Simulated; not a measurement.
# C2Cl2O4Pb2, r2SCAN: a self-consistent calculation at fixed positions

Program: an electronic-structure code (development build), plane waves with its own PAW datasets. The cell is strained, with displaced atoms. It was generated, and needn't be a real material.

## Input

Lengths are in Å, energies in eV and positions fractional. Keys for the starting density, mixing and convergence are left out.

```yaml
crystal:
  lattice:
    - [2.899641, 3.007559, -0.00612]
    - [2.812001, -2.918878, 0.099884]
    - [0.677861, 0.182208, -9.064213]
  atoms:
    - { symbol: C, position: [0.601446, 0.362494, 0.497107] }
    - { symbol: C, position: [0.377558, 0.634673, 0.470036] }
    - { symbol: Cl, position: [0.254486, 0.282148, 0.878213] }
    - { symbol: Cl, position: [0.71716, 0.719097, 0.127881] }
    - { symbol: O, position: [0.764978, 0.319641, 0.611626] }
    - { symbol: O, position: [0.681503, 0.27596, 0.381709] }
    - { symbol: O, position: [0.192041, 0.677717, 0.390273] }
    - { symbol: O, position: [0.327938, 0.776242, 0.613189] }
    - { symbol: Pb, position: [0.773609, 0.803822, 0.770436] }
    - { symbol: Pb, position: [0.239957, 0.219682, 0.218277] }
kpoints:
  mp_grid: { grid: [4, 5, 2], shift: [0.0, 0.5, 0.5] }
magnetization:
  spin_polarized: false
scf:
  occupations: { method: fermi_dirac }
  lower_state_search: "off"
hamiltonian:
  pseudopotentials: { kind: paw }
  xc: r2scan
basis:
  ecutwfc: 500
```

## Result

- Free energy: -28785.8291 eV per cell, -2878.5829 eV per atom (its zero depends on the PAW datasets)
- Energy extrapolated to zero smearing: -28785.8291 eV per cell
- Valence electrons: 74
- k-points at the start of the run: 20
- Spin: not polarised

Electrons near each atom are the smooth valence density's integral over a sphere (radii in Å: C 1.06, Cl 1.28, O 0.95, Pb 1.40). The spheres may overlap, only waves up to 11 Å⁻¹ are summed, and the values aren't ionic charges.

| Atom | Electrons |
|---|---|
| C 1 | 6.07 |
| C 2 | 5.82 |
| Cl 3 | 6.23 |
| Cl 4 | 6.25 |
| O 5 | 5.94 |
| O 6 | 6.22 |
| O 7 | 6.23 |
| O 8 | 5.78 |
| Pb 9 | 11.79 |
| Pb 10 | 11.80 |

Long-wave Fourier components of the smooth valence density, as its integral over the cell times exp(-iG·r), in electrons:

| h k l | d, Å | Re | Im |
|---|---|---|---|
| 0 0 1 | 9.069 | -11.5 | -0.74 |
| 0 0 2 | 4.535 | -10.4 | -0.27 |
| 1 0 0 | 4.165 | -5.59 | -0.02 |
| 0 1 0 | 4.051 | -4.94 | -0.43 |
| 1 0 1 | 3.887 | -6.82 | -0.02 |
| 0 1 1 | 3.720 | -5.10 | 1.93 |
| 1 0 -1 | 3.691 | 16.6 | -1.52 |
| 0 1 -1 | 3.678 | 17.1 | -3.50 |
| 1 0 2 | 3.177 | -1.44 | 0.53 |
| 0 1 2 | 3.044 | -4.43 | -2.16 |
| 0 0 3 | 3.023 | -6.30 | -1.36 |
| 0 1 -2 | 2.998 | -9.61 | 1.91 |
| 1 0 -2 | 2.968 | -7.66 | -2.47 |
| 1 -1 0 | 2.961 | 5.25 | -1.02 |

This state isn't known to be the ground state.
